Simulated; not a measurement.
# Si2SrPd2FeO3Ba, r2SCAN: a self-consistent calculation at fixed positions

Program: an electronic-structure code (development build), plane waves with its own PAW datasets. The cell is a stack of two films. It was generated, and needn't be a real material.

## Input

Lengths are in Å, energies in eV and positions fractional. Keys for the starting density, mixing and convergence are left out.

```yaml
crystal:
  lattice:
    - [4.1516, -0.029884, -0.016453]
    - [0.029884, -4.300458, 0.042632]
    - [-0.038539, -0.099857, 9.667884]
  atoms:
    - { symbol: Si, position: [0.691055, 0.526238, 0.0867] }
    - { symbol: Si, position: [0.216616, 0.083887, 0.330954] }
    - { symbol: Sr, position: [0.741863, 0.603853, 0.484168] }
    - { symbol: Pd, position: [0.750477, 0.120759, 0.201769], spin: 1.0 }
    - { symbol: Pd, position: [0.208179, 0.585144, 0.208483], spin: 1.0 }
    - { symbol: Fe, position: [0.089199, 0.71825, 0.689953], spin: 4.0 }
    - { symbol: O, position: [0.545942, 0.71576, 0.688055] }
    - { symbol: O, position: [0.082004, 0.718771, 0.866434] }
    - { symbol: O, position: [0.067221, 0.177542, 0.693286] }
    - { symbol: Ba, position: [0.52875, 0.213786, 0.87877] }
kpoints:
  mp_grid: { grid: [4, 4, 2], shift: [0.5, 0.0, 0.5] }
magnetization:
  spin_polarized: true
scf:
  occupations: { method: fermi_dirac }
hamiltonian:
  pseudopotentials: { kind: paw }
  xc: r2scan
basis:
  ecutwfc: 500
```

## Result

- Free energy: -30961.4284 eV per cell, -3096.1428 eV per atom (its zero depends on the PAW datasets)
- Energy extrapolated to zero smearing: -30961.3725 eV per cell
- Valence electrons: 98
- k-points at the start of the run: 16
- Spin: collinear
- Total spin moment of the cell: about 4.6 μB

Electrons near each atom are the smooth valence density's integral over a sphere (radii in Å: Si 1.40, Sr 1.40, Pd 1.40, Fe 1.40, O 0.95, Ba 1.40). The spheres may overlap, only waves up to 11 Å⁻¹ are summed, and the values aren't ionic charges. The spin moments are the program's own, from other spheres that don't overlap.

| Atom | Electrons | Spin moment, μB |
|---|---|---|
| Si 1 | 4.03 | -0.01 |
| Si 2 | 3.53 | 0.00 |
| Sr 3 | 8.23 | 0.02 |
| Pd 4 | 17.73 | -0.01 |
| Pd 5 | 17.55 | 0.01 |
| Fe 6 | 16.34 | 3.13 |
| O 7 | 5.71 | 0.16 |
| O 8 | 5.67 | 0.34 |
| O 9 | 5.59 | 0.20 |
| Ba 10 | 7.47 | 0.00 |

Long-wave Fourier components of the smooth valence density, as its integral over the cell times exp(-iG·r), in electrons:

| h k l | d, Å | Re | Im |
|---|---|---|---|
| 0 0 1 | 9.666 | 2.25 | -3.13 |
| 0 0 2 | 4.833 | -37.1 | -19.8 |
| 0 1 0 | 4.300 | -8.48 | 13.6 |
| 1 0 0 | 4.151 | 13.0 | -2.53 |
| 0 1 1 | 3.958 | -11.8 | -8.27 |
| 0 1 -1 | 3.899 | 17.8 | -9.79 |
| 1 0 -1 | 3.826 | -12.1 | -7.48 |
| 1 0 1 | 3.803 | 4.51 | 4.91 |
| 0 1 2 | 3.245 | 3.61 | -1.69 |
| 0 0 3 | 3.222 | -9.10 | 10.1 |
| 0 1 -2 | 3.180 | -7.82 | -6.32 |
| 1 0 -2 | 3.162 | -10.3 | 18.3 |
| 1 0 2 | 3.136 | -11.8 | 4.35 |
| 1 1 0 | 3.008 | 13.6 | 22.9 |

This state isn't known to be the ground state.
